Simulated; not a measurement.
# Zr6Ge10, PBE: a self-consistent calculation at fixed positions

Program: an electronic-structure code (development build), plane waves with its own PAW datasets. The cell is a known structure type with other elements put in, at an estimated volume. It was generated, and needn't be a real material.

## Input

Lengths are in Å, energies in eV and positions fractional. Keys for the starting density, mixing and convergence are left out.

```yaml
crystal:
  lattice:
    - [-5.401913, 0.0, 0.0]
    - [2.700956, 0.0, 6.436741]
    - [2.700956, 8.10371, 0.0]
  atoms:
    - { symbol: Zr, position: [0.99981, 0.99962, 0.0] }
    - { symbol: Zr, position: [0.24981, 0.49962, 0.5] }
    - { symbol: Zr, position: [0.57782, 0.51308, 0.16358] }
    - { symbol: Zr, position: [0.93526, 0.51308, 0.83642] }
    - { symbol: Zr, position: [0.34884, 0.01308, 0.66358] }
    - { symbol: Zr, position: [0.66424, 0.01308, 0.33642] }
    - { symbol: Ge, position: [0.44752, 0.89504, 0.0] }
    - { symbol: Ge, position: [0.69752, 0.39504, 0.5] }
    - { symbol: Ge, position: [0.92233, 0.31176, 0.13536] }
    - { symbol: Ge, position: [0.38943, 0.31176, 0.86464] }
    - { symbol: Ge, position: [0.77479, 0.81176, 0.63536] }
    - { symbol: Ge, position: [0.03697, 0.81176, 0.36464] }
    - { symbol: Ge, position: [0.17925, 0.67344, 0.17394] }
    - { symbol: Ge, position: [0.49419, 0.67344, 0.82606] }
    - { symbol: Ge, position: [0.91813, 0.17344, 0.67394] }
    - { symbol: Ge, position: [0.25531, 0.17344, 0.32606] }
kpoints:
  mp_grid: { grid: [4, 3, 3], shift: [0.0, 0.5, 0.5] }
magnetization:
  spin_polarized: false
scf:
  occupations: { method: gaussian, width: 0.0123 }
  lower_state_search: "off"
hamiltonian:
  pseudopotentials: { kind: paw }
  xc: pbe
basis:
  ecutwfc: 420
```

## Result

- Free energy: -68059.1723 eV per cell, -4253.6983 eV per atom (its zero depends on the PAW datasets)
- Energy extrapolated to zero smearing: -68059.1720 eV per cell
- Valence electrons: 212
- k-points at the start of the run: 19
- Spin: not polarised

Electrons near each atom are the smooth valence density's integral over a sphere (radii in Å: Zr 1.40, Ge 1.40). The spheres may overlap, only waves up to 11 Å⁻¹ are summed, and the values aren't ionic charges.

| Atom | Electrons |
|---|---|
| Zr 1 | 10.08 |
| Zr 2 | 10.08 |
| Zr 3 | 10.12 |
| Zr 4 | 10.12 |
| Zr 5 | 10.12 |
| Zr 6 | 10.12 |
| Ge 7 | 13.33 |
| Ge 8 | 13.33 |
| Ge 9 | 13.32 |
| Ge 10 | 13.32 |
| Ge 11 | 13.32 |
| Ge 12 | 13.32 |
| Ge 13 | 13.47 |
| Ge 14 | 13.47 |
| Ge 15 | 13.47 |
| Ge 16 | 13.47 |

Long-wave Fourier components of the smooth valence density, as its integral over the cell times exp(-iG·r), in electrons:

| h k l | d, Å | Re | Im |
|---|---|---|---|
| 0 1 1 | 5.040 | -3.72 | 6.48 |
| 0 1 -1 | 5.040 | -3.72 | 6.47 |
| 1 0 -1 | 4.761 | 3.52 | 2.31 |
| 1 -1 0 | 4.761 | 2.31 | 3.52 |
| 1 -1 -1 | 4.761 | 3.52 | -2.31 |
| 1 0 0 | 4.761 | 2.31 | -3.52 |
| 0 0 2 | 4.052 | -8.11 | 0.00 |
| 1 -1 -2 | 3.662 | -26.0 | -21.7 |
| 1 0 1 | 3.662 | -21.7 | -26.0 |
| 1 0 -2 | 3.662 | -26.0 | 21.7 |
| 1 -1 1 | 3.662 | -21.7 | 26.0 |
| 1 1 0 | 3.290 | 7.29 | -9.80 |
| 1 1 -1 | 3.290 | -9.80 | -7.29 |
| 1 -2 0 | 3.290 | 7.29 | 9.82 |

This state isn't known to be the ground state.
